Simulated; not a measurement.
# Au4Sb6, r2SCAN: a self-consistent calculation at fixed positions

Program: an electronic-structure code (development build), plane waves with its own PAW datasets. The cell is disordered. It was generated, and needn't be a real material.

## Input

Lengths are in Å, energies in eV and positions fractional. Keys for the starting density, mixing and convergence are left out.

```yaml
crystal:
  lattice:
    - [6.691782, 0.828464, 0.156804]
    - [-0.477388, 7.299532, 0.081114]
    - [0.804272, -1.52606, 5.569974]
  atoms:
    - { symbol: Au, position: [0.055738, 0.322505, 0.27847] }
    - { symbol: Au, position: [0.313523, 0.092004, 0.510026] }
    - { symbol: Au, position: [0.032245, 0.959922, 0.865825] }
    - { symbol: Au, position: [0.780514, 0.655136, 0.607134] }
    - { symbol: Sb, position: [0.30301, 0.663187, 0.44675] }
    - { symbol: Sb, position: [0.762748, 0.071392, 0.533954] }
    - { symbol: Sb, position: [0.902416, 0.645631, 0.087119] }
    - { symbol: Sb, position: [0.438715, 0.856643, 0.996173] }
    - { symbol: Sb, position: [0.654268, 0.220528, 0.11501] }
    - { symbol: Sb, position: [0.350403, 0.441125, 0.913276] }
kpoints:
  mp_grid: { grid: [3, 3, 3], shift: [0.0, 0.5, 0.5] }
magnetization:
  spin_polarized: false
scf:
  occupations: { method: fermi_dirac }
  lower_state_search: "off"
hamiltonian:
  pseudopotentials: { kind: paw }
  xc: r2scan
basis:
  ecutwfc: 500
```

## Result

- Free energy: -91645.2389 eV per cell, -9164.5239 eV per atom (its zero depends on the PAW datasets)
- Energy extrapolated to zero smearing: -91645.1397 eV per cell
- Valence electrons: 166
- k-points at the start of the run: 14
- Spin: not polarised

Electrons near each atom are the smooth valence density's integral over a sphere (radii in Å: Au 1.40, Sb 1.40). The spheres may overlap, only waves up to 11 Å⁻¹ are summed, and the values aren't ionic charges.

| Atom | Electrons |
|---|---|
| Au 1 | 17.71 |
| Au 2 | 17.71 |
| Au 3 | 17.73 |
| Au 4 | 17.70 |
| Sb 5 | 12.87 |
| Sb 6 | 12.86 |
| Sb 7 | 12.89 |
| Sb 8 | 12.92 |
| Sb 9 | 12.95 |
| Sb 10 | 12.95 |

Long-wave Fourier components of the smooth valence density, as its integral over the cell times exp(-iG·r), in electrons:

| h k l | d, Å | Re | Im |
|---|---|---|---|
| 0 1 0 | 7.033 | 9.17 | 2.32 |
| 1 0 0 | 6.660 | 9.60 | -4.74 |
| 0 0 1 | 5.570 | -1.97 | -2.06 |
| 0 1 -1 | 5.084 | 14.7 | -10.8 |
| 1 1 0 | 5.083 | -8.82 | -0.24 |
| 1 -1 0 | 4.622 | 2.78 | -2.04 |
| 1 0 1 | 4.620 | -2.30 | -3.69 |
| 1 -1 1 | 4.176 | 14.5 | 26.3 |
| 1 0 -1 | 3.993 | 2.94 | 4.85 |
| 1 1 -1 | 3.919 | 20.3 | -0.77 |
| 0 1 1 | 3.886 | -24.1 | 16.5 |
| 1 1 1 | 3.609 | 8.26 | 20.4 |
| 0 2 0 | 3.517 | -1.19 | -20.9 |
| 0 2 -1 | 3.418 | -0.82 | 16.3 |

This state isn't known to be the ground state.
